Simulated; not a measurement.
# Na2N4P2Ga2Li4Ir2, a composed functional +U: a self-consistent calculation at fixed positions

Program: an electronic-structure code (development build), plane waves with its own PAW datasets. The cell is a stack of two films. It was generated, and needn't be a real material.

## Input

Lengths are in Å, energies in eV and positions fractional. Keys for the starting density, mixing and convergence are left out.

```yaml
crystal:
  lattice:
    - [4.546614, 0.005257, 0.005491]
    - [-2.259055, 3.92539, -0.007025]
    - [0.013419, -0.012091, 11.03901]
  atoms:
    - { symbol: Na, position: [0.225123, 0.538282, 0.129639] }
    - { symbol: Na, position: [0.544358, 0.206525, 0.230726] }
    - { symbol: "N", position: [0.758201, 0.501924, 0.027418] }
    - { symbol: "N", position: [0.932998, 0.583637, 0.390658] }
    - { symbol: "N", position: [0.521764, 0.747764, 0.338111] }
    - { symbol: "N", position: [0.003832, 0.992392, 0.179724] }
    - { symbol: P, position: [0.876754, 0.863138, 0.340685] }
    - { symbol: P, position: [0.883701, 0.866436, 0.026646] }
    - { symbol: Ga, position: [0.891288, 0.641956, 0.606228] }
    - { symbol: Ga, position: [0.219486, 0.301294, 0.873956] }
    - { symbol: Li, position: [0.223634, 0.304043, 0.672082] }
    - { symbol: Li, position: [0.546253, 0.972188, 0.938036] }
    - { symbol: Li, position: [0.547825, 0.959542, 0.538485] }
    - { symbol: Li, position: [0.886292, 0.635912, 0.805332] }
    - { symbol: Ir, position: [0.224846, 0.311622, 0.469901] }
    - { symbol: Ir, position: [0.554649, 0.964636, 0.739063] }
kpoints:
  mp_grid: { grid: [5, 5, 2], shift: [0.0, 0.0, 0.0] }
magnetization:
  spin_polarized: false
scf:
  occupations: { method: fermi_dirac }
  lower_state_search: "off"
hamiltonian:
  pseudopotentials: { kind: paw }
  xc: { exchange: rpbe, correlation: lyp }
  hubbard:
    projectors: all-electron-ortho-atomic
    sites: [{ species: Ir, l: d, u_eff: 3.41 }]
basis:
  ecutwfc: 420
```

## Result

- Free energy: -38303.3526 eV per cell, -2393.9595 eV per atom (its zero depends on the PAW datasets)
- Energy extrapolated to zero smearing: -38303.2578 eV per cell
- Valence electrons: 120
- k-points at the start of the run: 26
- Spin: not polarised

Electrons near each atom are the smooth valence density's integral over a sphere (radii in Å: Na 1.40, N 1.02, P 1.39, Ga 1.40, Li 1.40, Ir 1.40). The spheres may overlap, only waves up to 11 Å⁻¹ are summed, and the values aren't ionic charges.

| Atom | Electrons |
|---|---|
| Na 1 | 8.52 |
| Na 2 | 8.55 |
| N 3 | 5.20 |
| N 4 | 5.05 |
| N 5 | 5.28 |
| N 6 | 5.02 |
| P 7 | 7.79 |
| P 8 | 6.52 |
| Ga 9 | 11.90 |
| Ga 10 | 11.99 |
| Li 11 | 3.54 |
| Li 12 | 3.68 |
| Li 13 | 3.33 |
| Li 14 | 3.15 |
| Ir 15 | 15.99 |
| Ir 16 | 16.06 |

Eigenvalues of the Hubbard occupation matrices (for one spin):

- Ir 15 5d: 0.61 0.70 0.89 0.95 0.96
- Ir 16 5d: 0.77 0.78 0.92 0.92 0.94

Long-wave Fourier components of the smooth valence density, as its integral over the cell times exp(-iG·r), in electrons:

| h k l | d, Å | Re | Im |
|---|---|---|---|
| 0 0 1 | 11.039 | -9.06 | 4.79 |
| 0 0 2 | 5.519 | -3.99 | -0.58 |
| 1 0 0 | 3.943 | -0.14 | -6.40 |
| 0 1 0 | 3.928 | -5.23 | -5.14 |
| 1 -1 0 | 3.927 | 7.92 | 5.32 |
| 1 0 1 | 3.715 | -5.76 | -3.82 |
| 1 0 -1 | 3.712 | -0.96 | 2.51 |
| 1 -1 1 | 3.704 | -5.54 | -1.06 |
| 0 1 -1 | 3.703 | 4.49 | -9.81 |
| 0 1 1 | 3.698 | 0.94 | 3.34 |
| 1 -1 -1 | 3.696 | 0.93 | 8.03 |
| 0 0 3 | 3.680 | -9.13 | -4.11 |
| 1 0 2 | 3.210 | 25.2 | -12.6 |
| 1 0 -2 | 3.207 | 7.39 | -3.05 |

This state isn't known to be the ground state.
